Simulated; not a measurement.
# B4P3Sb, a composed functional: a self-consistent calculation at fixed positions

Program: an electronic-structure code (development build), plane waves with its own PAW datasets. The cell is a crystal's, with a point defect. It was generated, and needn't be a real material.

## Input

Lengths are in Å, energies in eV and positions fractional. Keys for the starting density, mixing and convergence are left out.

```yaml
crystal:
  lattice:
    - [-2.175479, 2.279615, 4.423233]
    - [2.329233, -2.304808, 4.512706]
    - [2.282968, 2.322824, 0.03214]
  atoms:
    - { symbol: B, position: [0.234951, 0.267258, 0.990695] }
    - { symbol: B, position: [0.25119, 0.735803, 0.49757] }
    - { symbol: B, position: [0.733926, 0.248106, 0.537934] }
    - { symbol: B, position: [0.754262, 0.740232, 0.014193] }
    - { symbol: P, position: [0.998809, 0.990322, 0.004853] }
    - { symbol: P, position: [0.998859, 0.497417, 0.491862] }
    - { symbol: Sb, position: [0.488981, 0.019645, 0.494882] }
    - { symbol: P, position: [0.517791, 0.492099, 0.009613] }
kpoints:
  mp_grid: { grid: [4, 4, 6], shift: [0.0, 0.5, 0.5] }
magnetization:
  spin_polarized: false
scf:
  occupations: { method: fermi_dirac, width: 0.0318 }
  lower_state_search: "off"
hamiltonian:
  pseudopotentials: { kind: paw }
  xc: { exchange: { slater: 0.87, rpbe: 0.13 }, correlation: lyp }
total_charge: -1
basis:
  ecutwfc: 420
```

## Result

- Free energy: -9024.8900 eV per cell, -1128.1113 eV per atom (its zero depends on the PAW datasets)
- Energy extrapolated to zero smearing: -9024.8836 eV per cell
- Valence electrons: 43
- k-points at the start of the run: 48
- Spin: not polarised

Electrons near each atom are the smooth valence density's integral over a sphere (radii in Å: B 1.15, P 1.39, Sb 1.40). The spheres may overlap, only waves up to 11 Å⁻¹ are summed, and the values aren't ionic charges.

| Atom | Electrons |
|---|---|
| B 1 | 2.96 |
| B 2 | 2.79 |
| B 3 | 2.96 |
| B 4 | 2.90 |
| P 5 | 4.74 |
| P 6 | 4.86 |
| Sb 7 | 13.71 |
| P 8 | 4.87 |

Long-wave Fourier components of the smooth valence density, as its integral over the cell times exp(-iG·r), in electrons:

| h k l | d, Å | Re | Im |
|---|---|---|---|
| 0 1 0 | 5.287 | 8.03 | -1.54 |
| 1 0 0 | 5.147 | -8.57 | -0.40 |
| 1 1 0 | 4.466 | -8.34 | 0.94 |
| 0 0 1 | 3.256 | -7.34 | -0.29 |
| 1 -1 0 | 3.212 | -7.20 | -2.02 |
| 1 0 1 | 2.784 | 6.96 | 0.95 |
| 0 1 -1 | 2.776 | -7.35 | 1.19 |
| 0 1 1 | 2.769 | -6.42 | 0.91 |
| 1 2 0 | 2.731 | -6.44 | 1.67 |
| 1 0 -1 | 2.720 | 7.14 | 0.52 |
| 2 1 0 | 2.673 | 6.46 | 0.42 |
| 1 1 1 | 2.657 | 7.37 | -0.14 |
| 0 2 0 | 2.643 | 7.11 | -1.74 |
| 1 1 -1 | 2.606 | 7.24 | -1.13 |

This state isn't known to be the ground state.
